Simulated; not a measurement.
# B6Lu3, revPBE: a self-consistent calculation at fixed positions

Program: an electronic-structure code (development build), plane waves with its own PAW datasets. The cell is a slab in vacuum. It was generated, and needn't be a real material.

## Input

Lengths are in Å, energies in eV and positions fractional. Keys for the starting density, mixing and convergence are left out.

```yaml
crystal:
  lattice:
    - [3.149601, 0.0, 0.0]
    - [-1.612963, -2.709747, 0.0]
    - [0.0, 0.0, 18.24266]
  atoms:
    - { symbol: B, position: [0.330265, 0.654045, 0.051596] }
    - { symbol: B, position: [0.340653, 0.675329, 0.24625] }
    - { symbol: B, position: [0.28861, 0.604307, 0.440531] }
    - { symbol: B, position: [0.720462, 0.36668, 0.037632] }
    - { symbol: B, position: [0.654854, 0.32845, 0.253945] }
    - { symbol: B, position: [0.728457, 0.291559, 0.439396] }
    - { symbol: Lu, position: [0.986135, 0.995715, 0.146976] }
    - { symbol: Lu, position: [0.96961, 0.999367, 0.352385] }
    - { symbol: Lu, position: [0.965479, 0.966249, 0.534975] }
kpoints:
  mp_grid: { grid: [7, 7, 1], shift: [0.0, 0.5, 0.0] }
magnetization:
  spin_polarized: false
scf:
  occupations: { method: fermi_dirac }
  lower_state_search: "off"
hamiltonian:
  pseudopotentials: { kind: paw }
  xc: revpbe
basis:
  ecutwfc: 420
```

## Result

- Free energy: -45164.2472 eV per cell, -5018.2497 eV per atom (its zero depends on the PAW datasets)
- Energy extrapolated to zero smearing: -45164.1853 eV per cell
- Valence electrons: 93
- k-points at the start of the run: 25
- Spin: not polarised

Electrons near each atom are the smooth valence density's integral over a sphere (radii in Å: B 1.15, Lu 1.40). The spheres may overlap, only waves up to 11 Å⁻¹ are summed, and the values aren't ionic charges.

| Atom | Electrons |
|---|---|
| B 1 | 3.08 |
| B 2 | 3.20 |
| B 3 | 3.52 |
| B 4 | 2.87 |
| B 5 | 3.19 |
| B 6 | 3.54 |
| Lu 7 | 23.31 |
| Lu 8 | 23.59 |
| Lu 9 | 23.29 |

Long-wave Fourier components of the smooth valence density, as the integral over the cell of the density times exp(-iG·r), in electrons:

| h k l | d, Å | Re | Im |
|---|---|---|---|
| 0 0 1 | 18.243 | -23.8 | -43.7 |
| 0 0 2 | 9.121 | 11.5 | -9.16 |
| 0 0 3 | 6.081 | -16.5 | -5.60 |
| 0 0 4 | 4.561 | -15.4 | -15.7 |
| 0 0 5 | 3.648 | -7.55 | 44.5 |
| 0 0 6 | 3.040 | 25.2 | -17.2 |
| 1 -1 0 | 2.740 | 44.3 | 5.00 |
| 0 1 0 | 2.710 | 44.2 | 3.62 |
| 1 -1 1 | 2.709 | -11.6 | -21.6 |
| 1 -1 -1 | 2.709 | -18.7 | 18.2 |
| 1 0 0 | 2.706 | 45.2 | 7.96 |
| 0 1 1 | 2.680 | -15.7 | -22.7 |
| 0 1 -1 | 2.680 | -15.0 | 17.8 |
| 1 0 1 | 2.677 | -12.5 | -24.7 |

This state isn't known to be the ground state.
